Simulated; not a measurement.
# BrSb, a composed functional: a self-consistent calculation at fixed positions

Program: an electronic-structure code (development build), plane waves with its own PAW datasets. The cell is a known structure type with other elements put in, at an estimated volume. It was generated, and needn't be a real material.

## Input

Lengths are in Å, energies in eV and positions fractional. Keys for the starting density, mixing and convergence are left out.

```yaml
crystal:
  lattice:
    - [0.0, 3.241475, 3.241475]
    - [3.241475, 0.0, 3.241475]
    - [3.241475, 3.241475, 0.0]
  atoms:
    - { symbol: Br, position: [0.0, 0.0, 0.0] }
    - { symbol: Sb, position: [0.25, 0.25, 0.25] }
kpoints:
  mp_grid: { grid: [3, 3, 3], shift: [0, 0, 0] }
magnetization:
  spin_polarized: false
scf:
  occupations: { method: fermi_dirac }
hamiltonian:
  pseudopotentials: { kind: paw }
  xc:
    exchange: pbe
    correlation: pbe
    exx: { coeff: 0.163, omega: 0.193 }
basis:
  ecutwfc: 420
```

## Result

The hybrid ran on the mesh above. Its free energy and density were then corrected to a 5×5×5 mesh, by adding the change that a PBE run showed between the two meshes.

- Free energy: -9269.6990 eV per cell, -4634.8495 eV per atom (its zero depends on the PAW datasets)
- Valence electrons: 22
- k-points at the start of the run: 4
- Spin: not polarised

Electrons near each atom are the smooth valence density's integral over a sphere (radii in Å: Br 1.40, Sb 1.40). The spheres may overlap, only waves up to 11 Å⁻¹ are summed, and the values aren't ionic charges.

| Atom | Electrons |
|---|---|
| Br 1 | 6.09 |
| Sb 2 | 12.92 |

Long-wave Fourier components of the smooth valence density, as its integral over the cell times exp(-iG·r), in electrons:

| h k l | d, Å | Re | Im |
|---|---|---|---|
| 0 0 1 | 3.743 | 3.86 | -10.3 |
| 0 1 0 | 3.743 | 3.86 | -10.3 |
| 1 0 0 | 3.743 | 3.86 | -10.3 |
| 1 1 1 | 3.743 | 3.86 | 10.3 |
| 0 1 1 | 3.241 | -6.16 | 0.00 |
| 1 0 1 | 3.241 | -6.16 | 0.00 |
| 1 1 0 | 3.241 | -6.16 | 0.00 |
| 0 1 -1 | 2.292 | 8.28 | 0.00 |
| 1 0 -1 | 2.292 | 8.28 | 0.00 |
| 1 1 2 | 2.292 | 8.28 | 0.00 |
| 1 2 1 | 2.292 | 8.28 | 0.00 |
| 1 -1 0 | 2.292 | 8.28 | 0.00 |
| 2 1 1 | 2.292 | 8.28 | 0.00 |
| 0 1 2 | 1.955 | 0.65 | 5.71 |

This state isn't known to be the ground state.
